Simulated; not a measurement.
# Ca4Ga4Pt4, a composed functional: a self-consistent calculation at fixed positions

Program: an electronic-structure code (development build), plane waves with its own PAW datasets. The cell is strained, with displaced atoms. It was generated, and needn't be a real material.

## Input

Lengths are in Å, energies in eV and positions fractional. Keys for the starting density, mixing and convergence are left out.

```yaml
crystal:
  lattice:
    - [7.193422, -0.013548, 0.095959]
    - [-0.008352, 4.519875, 0.043124]
    - [0.101449, 0.073951, 7.61483]
  atoms:
    - { symbol: Ca, position: [0.008693, 0.260483, 0.702068] }
    - { symbol: Ca, position: [0.507468, 0.725423, 0.195366] }
    - { symbol: Ca, position: [0.498754, 0.261909, 0.809393] }
    - { symbol: Ca, position: [0.983317, 0.691458, 0.311488] }
    - { symbol: Ga, position: [0.13549, 0.252703, 0.058091] }
    - { symbol: Ga, position: [0.317657, 0.71782, 0.592331] }
    - { symbol: Ga, position: [0.661714, 0.25769, 0.436289] }
    - { symbol: Ga, position: [0.834188, 0.736278, 0.928324] }
    - { symbol: Pt, position: [0.272917, 0.244175, 0.406429] }
    - { symbol: Pt, position: [0.213538, 0.729932, 0.900967] }
    - { symbol: Pt, position: [0.78585, 0.232276, 0.086153] }
    - { symbol: Pt, position: [0.720377, 0.746968, 0.605113] }
kpoints:
  mp_grid: { grid: [3, 4, 3], shift: [0.5, 0.5, 0.5] }
magnetization:
  spin_polarized: false
scf:
  occupations: { method: fermi_dirac }
  lower_state_search: "off"
hamiltonian:
  pseudopotentials: { kind: paw }
  xc:
    exchange: { pbe: { weight: 1.0, kappa: 0.589, mu: 0.214 } }
    correlation: pbesol
basis:
  ecutwfc: 420
```

## Result

- Free energy: -72488.9516 eV per cell, -6040.7460 eV per atom (its zero depends on the PAW datasets)
- Energy extrapolated to zero smearing: -72488.8390 eV per cell
- Valence electrons: 164
- k-points at the start of the run: 18
- Spin: not polarised

Electrons near each atom are the smooth valence density's integral over a sphere (radii in Å: Ca 1.40, Ga 1.40, Pt 1.40). The spheres may overlap, only waves up to 11 Å⁻¹ are summed, and the values aren't ionic charges.

| Atom | Electrons |
|---|---|
| Ca 1 | 8.56 |
| Ca 2 | 8.49 |
| Ca 3 | 8.52 |
| Ca 4 | 8.52 |
| Ga 5 | 12.17 |
| Ga 6 | 12.12 |
| Ga 7 | 12.03 |
| Ga 8 | 12.16 |
| Pt 9 | 16.93 |
| Pt 10 | 17.08 |
| Pt 11 | 17.06 |
| Pt 12 | 17.00 |

Long-wave Fourier components of the smooth valence density, as the integral over the cell of the density times exp(-iG·r), in electrons:

| h k l | d, Å | Re | Im |
|---|---|---|---|
| 0 0 1 | 7.612 | 1.96 | 5.15 |
| 1 0 0 | 7.191 | 4.68 | 1.29 |
| 1 0 1 | 5.298 | 22.9 | 1.60 |
| 1 0 -1 | 5.159 | 17.9 | 2.24 |
| 0 1 0 | 4.519 | -8.65 | -0.86 |
| 0 1 1 | 3.919 | -21.3 | -1.06 |
| 0 1 -1 | 3.853 | 24.0 | 1.08 |
| 1 -1 0 | 3.833 | -0.26 | 4.13 |
| 1 1 0 | 3.819 | -1.40 | 1.63 |
| 0 0 2 | 3.806 | 23.2 | 0.61 |
| 2 0 0 | 3.596 | -38.2 | -3.58 |
| 1 1 1 | 3.456 | 7.82 | 0.60 |
| 1 -1 -1 | 3.427 | -9.94 | 4.22 |
| 1 -1 1 | 3.421 | -10.2 | 4.23 |

This state isn't known to be the ground state.
